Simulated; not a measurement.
# WOBr4, a composed functional: a self-consistent calculation at fixed positions

Program: an electronic-structure code (development build), plane waves with its own PAW datasets. The cell is a known structure type with other elements put in, at an estimated volume. It was generated, and needn't be a real material.

## Input

Lengths are in Å, energies in eV and positions fractional. Keys for the starting density, mixing and convergence are left out.

```yaml
crystal:
  lattice:
    - [0.0, 0.0, 4.16196144]
    - [4.41720053, -4.41720053, 2.08098022]
    - [4.41720053, 4.41720053, -2.08098022]
  atoms:
    - { symbol: W, position: [0.0, 0.0, 0.0] }
    - { symbol: O, position: [0.545, 0.0, 0.0] }
    - { symbol: Br, position: [0.3373, 0.8085, 0.3253] }
    - { symbol: Br, position: [0.1458, 0.6747, 0.8085] }
    - { symbol: Br, position: [0.8205, 0.1915, 0.6747] }
    - { symbol: Br, position: [0.012, 0.3253, 0.1915] }
kpoints:
  mp_grid: { grid: [5, 3, 3], shift: [0.0, 0.5, 0.5] }
magnetization:
  spin_polarized: false
scf:
  occupations: { method: fermi_dirac }
  lower_state_search: "off"
hamiltonian:
  pseudopotentials: { kind: paw }
  xc:
    exchange: { pbe: { weight: 1.0, kappa: 0.989, mu: 0.1466 } }
    correlation: { pbe: { weight: 1.0, beta: 0.0564 } }
basis:
  ecutwfc: 420
```

## Result

- Free energy: -21839.9108 eV per cell, -3639.9851 eV per atom (its zero depends on the PAW datasets)
- Energy extrapolated to zero smearing: -21839.9102 eV per cell
- Valence electrons: 48
- k-points at the start of the run: 23
- Spin: not polarised

Electrons near each atom are the smooth valence density's integral over a sphere (radii in Å: W 1.40, O 0.95, Br 1.40). The spheres may overlap, only waves up to 11 Å⁻¹ are summed, and the values aren't ionic charges.

| Atom | Electrons |
|---|---|
| W 1 | 12.69 |
| O 2 | 5.60 |
| Br 3 | 6.14 |
| Br 4 | 6.14 |
| Br 5 | 6.14 |
| Br 6 | 6.14 |

Long-wave Fourier components of the smooth valence density, as its integral over the cell times exp(-iG·r), in electrons:

| h k l | d, Å | Re | Im |
|---|---|---|---|
| 0 0 1 | 6.247 | 16.2 | 0.00 |
| 0 1 0 | 6.247 | 16.2 | 0.00 |
| 0 1 -1 | 4.417 | 12.0 | 0.00 |
| 0 1 1 | 4.417 | 12.0 | 0.00 |
| 1 0 0 | 3.765 | 10.1 | -1.82 |
| 1 0 -1 | 3.765 | 10.1 | -1.82 |
| 1 1 0 | 3.765 | 10.1 | -1.82 |
| 1 1 -1 | 3.765 | 10.1 | -1.82 |
| 0 0 2 | 3.123 | 3.78 | 0.00 |
| 0 2 0 | 3.123 | 3.78 | 0.00 |
| 1 0 1 | 2.865 | 1.92 | 1.65 |
| 1 0 -2 | 2.865 | -5.10 | 5.42 |
| 1 1 1 | 2.865 | -5.10 | 5.42 |
| 1 1 -2 | 2.865 | 1.92 | 1.65 |

This state isn't known to be the ground state.
